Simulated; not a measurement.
# Mo4Cd2, LDA: a self-consistent calculation at fixed positions

Program: an electronic-structure code (development build), plane waves with its own PAW datasets. The cell is a known structure type with other elements put in, at an estimated volume. It was generated, and needn't be a real material.

## Input

Lengths are in Å, energies in eV and positions fractional. Keys for the starting density, mixing and convergence are left out.

```yaml
crystal:
  lattice:
    - [5.57545327, 0.0, 0.0]
    - [0.0, 5.57545327, 0.0]
    - [0.0, 0.0, 3.42090122]
  atoms:
    - { symbol: Mo, position: [0.296, 0.296, 0.0], spin: 2, spin_axis: [-0.80612, -0.17687, 0.5647] }
    - { symbol: Mo, position: [0.204, 0.796, 0.5], spin: 2, spin_axis: [-0.2773, 0.88643, 0.37059] }
    - { symbol: Mo, position: [0.704, 0.704, 0.0], spin: 2, spin_axis: [-0.10028, -0.95694, 0.2724] }
    - { symbol: Mo, position: [0.796, 0.204, 0.5], spin: 2, spin_axis: [0.13442, -0.61784, -0.77473] }
    - { symbol: Cd, position: [0.0, 0.0, 0.0] }
    - { symbol: Cd, position: [0.5, 0.5, 0.5] }
kpoints:
  mp_grid: { grid: [3, 3, 5], shift: [0.0, 0.0, 0.0] }
magnetization:
  noncollinear: true
  spin_orbit: false
scf:
  occupations: { method: gaussian, width: 0.0239 }
hamiltonian:
  pseudopotentials: { kind: paw }
  xc: lda
basis:
  ecutwfc: 420
```

## Result

- Free energy: -35588.7780 eV per cell, -5931.4630 eV per atom (its zero depends on the PAW datasets)
- Energy extrapolated to zero smearing: -35588.7772 eV per cell
- Valence electrons: 96
- k-points at the start of the run: 27
- Spin: spinor wavefunctions, with every site's spin moment under 0.01 μB

Electrons near each atom are the smooth valence density's integral over a sphere (radii in Å: Mo 1.40, Cd 1.40). The spheres may overlap, only waves up to 11 Å⁻¹ are summed, and the values aren't ionic charges.

| Atom | Electrons |
|---|---|
| Mo 1 | 12.83 |
| Mo 2 | 12.83 |
| Mo 3 | 12.83 |
| Mo 4 | 12.83 |
| Cd 5 | 20.30 |
| Cd 6 | 20.30 |

Long-wave Fourier components of the smooth valence density, as its integral over the cell times exp(-iG·r), in electrons:

| h k l | d, Å | Re | Im |
|---|---|---|---|
| 1 1 0 | 3.942 | 34.4 | 0.00 |
| 1 -1 0 | 3.942 | 34.4 | 0.00 |
| 0 1 1 | 2.916 | 17.7 | 0.00 |
| 0 1 -1 | 2.916 | 17.7 | 0.00 |
| 1 0 1 | 2.916 | 17.7 | 0.00 |
| 1 0 -1 | 2.916 | 17.7 | 0.00 |
| 0 2 0 | 2.788 | 1.76 | 0.00 |
| 2 0 0 | 2.788 | 1.76 | 0.00 |
| 1 1 1 | 2.584 | -23.6 | 0.00 |
| 1 1 -1 | 2.584 | -23.6 | 0.00 |
| 1 -1 1 | 2.584 | 23.6 | 0.00 |
| 1 -1 -1 | 2.584 | 23.6 | 0.00 |
| 1 2 0 | 2.493 | 12.8 | 0.00 |
| 1 -2 0 | 2.493 | -12.8 | 0.00 |

This state isn't known to be the ground state.
